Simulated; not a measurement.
# NBiCa3, PBEsol: a self-consistent calculation at fixed positions

Program: an electronic-structure code (development build), plane waves with its own PAW datasets. The cell is strained, with displaced atoms. It was generated, and needn't be a real material.

## Input

Lengths are in Å, energies in eV and positions fractional. Keys for the starting density, mixing and convergence are left out.

```yaml
crystal:
  lattice:
    - [4.856132, 0.071104, 0.110025]
    - [0.071104, 4.910331, -0.053307]
    - [0.110025, -0.053307, 5.076756]
  atoms:
    - { symbol: "N", position: [0.544133, 0.528054, 0.473002] }
    - { symbol: Bi, position: [0.946843, 0.991265, 0.040565] }
    - { symbol: Ca, position: [0.051372, 0.515155, 0.500376] }
    - { symbol: Ca, position: [0.425605, 0.01826, 0.490768] }
    - { symbol: Ca, position: [0.501308, 0.494326, 0.964103] }
kpoints:
  mp_grid: { grid: [4, 4, 4], shift: [0.0, 0.5, 0.0] }
magnetization:
  spin_polarized: false
scf:
  occupations: { method: fermi_dirac }
  lower_state_search: "off"
hamiltonian:
  pseudopotentials: { kind: paw }
  xc: pbesol
basis:
  ecutwfc: 420
```

## Result

- Free energy: -18006.0365 eV per cell, -3601.2073 eV per atom (its zero depends on the PAW datasets)
- Energy extrapolated to zero smearing: -18006.0353 eV per cell
- Valence electrons: 50
- k-points at the start of the run: 32
- Spin: not polarised

Electrons near each atom are the smooth valence density's integral over a sphere (radii in Å: N 1.02, Bi 1.40, Ca 1.40). The spheres may overlap, only waves up to 11 Å⁻¹ are summed, and the values aren't ionic charges.

| Atom | Electrons |
|---|---|
| N 1 | 4.66 |
| Bi 2 | 12.97 |
| Ca 3 | 8.56 |
| Ca 4 | 8.52 |
| Ca 5 | 8.49 |

Long-wave Fourier components of the smooth valence density, as its integral over the cell times exp(-iG·r), in electrons:

| h k l | d, Å | Re | Im |
|---|---|---|---|
| 0 0 1 | 5.072 | -1.08 | -2.48 |
| 0 1 0 | 4.908 | -0.60 | 1.04 |
| 1 0 0 | 4.851 | -0.67 | -0.73 |
| 1 0 1 | 3.587 | 6.70 | 4.19 |
| 0 1 -1 | 3.567 | 6.61 | 3.20 |
| 1 1 0 | 3.503 | 6.82 | 2.30 |
| 0 1 1 | 3.488 | 6.94 | -3.75 |
| 1 0 -1 | 3.430 | 4.89 | 9.20 |
| 1 -1 0 | 3.400 | 7.53 | -0.19 |
| 1 1 1 | 2.905 | 19.5 | 3.29 |
| 1 -1 1 | 2.887 | 19.1 | 2.94 |
| 1 1 -1 | 2.860 | 18.6 | 4.73 |
| 1 -1 -1 | 2.765 | 17.7 | 4.53 |
| 0 0 2 | 2.536 | 22.3 | 0.48 |

This state isn't known to be the ground state.
